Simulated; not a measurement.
# IrSe, PBE: a self-consistent calculation at fixed positions

Program: an electronic-structure code (development build), plane waves with its own PAW datasets. The cell is a known structure type with other elements put in, at an estimated volume. It was generated, and needn't be a real material.

## Input

Lengths are in Å, energies in eV and positions fractional. Keys for the starting density, mixing and convergence are left out.

```yaml
crystal:
  lattice:
    - [0.0, 2.717307, 2.717307]
    - [2.717307, 0.0, 2.717307]
    - [2.717307, 2.717307, 0.0]
  atoms:
    - { symbol: Ir, position: [0.0, 0.0, 0.0] }
    - { symbol: Se, position: [0.25, 0.25, 0.25] }
kpoints:
  mp_grid: { grid: [6, 6, 6], shift: [0.0, 0.0, 0.0] }
magnetization:
  spin_polarized: false
scf:
  occupations: { method: fermi_dirac }
  lower_state_search: "off"
hamiltonian:
  pseudopotentials: { kind: paw }
  xc: pbe
basis:
  ecutwfc: 420
```

## Result

- Free energy: -17403.7216 eV per cell, -8701.8608 eV per atom (its zero depends on the PAW datasets)
- Energy extrapolated to zero smearing: -17403.7024 eV per cell
- Valence electrons: 33
- k-points at the start of the run: 16
- Spin: not polarised

Electrons near each atom are the smooth valence density's integral over a sphere (radii in Å: Ir 1.40, Se 1.40). The spheres may overlap, only waves up to 11 Å⁻¹ are summed, and the values aren't ionic charges.

| Atom | Electrons |
|---|---|
| Ir 1 | 16.23 |
| Se 2 | 15.65 |

Long-wave Fourier components of the smooth valence density, as its integral over the cell times exp(-iG·r), in electrons:

| h k l | d, Å | Re | Im |
|---|---|---|---|
| 0 0 1 | 3.138 | 10.4 | -11.1 |
| 0 1 0 | 3.138 | 10.4 | -11.1 |
| 1 0 0 | 3.138 | 10.4 | -11.1 |
| 1 1 1 | 3.138 | 10.4 | 11.1 |
| 0 1 1 | 2.717 | -1.14 | 0.00 |
| 1 0 1 | 2.717 | -1.14 | 0.00 |
| 1 1 0 | 2.717 | -1.14 | 0.00 |
| 0 1 -1 | 1.921 | 12.8 | 0.00 |
| 1 0 -1 | 1.921 | 12.8 | 0.00 |
| 1 1 2 | 1.921 | 12.8 | 0.00 |
| 1 2 1 | 1.921 | 12.8 | 0.00 |
| 1 -1 0 | 1.921 | 12.8 | 0.00 |
| 2 1 1 | 1.921 | 12.8 | 0.00 |
| 0 1 2 | 1.639 | 3.68 | 6.22 |

This state isn't known to be the ground state.
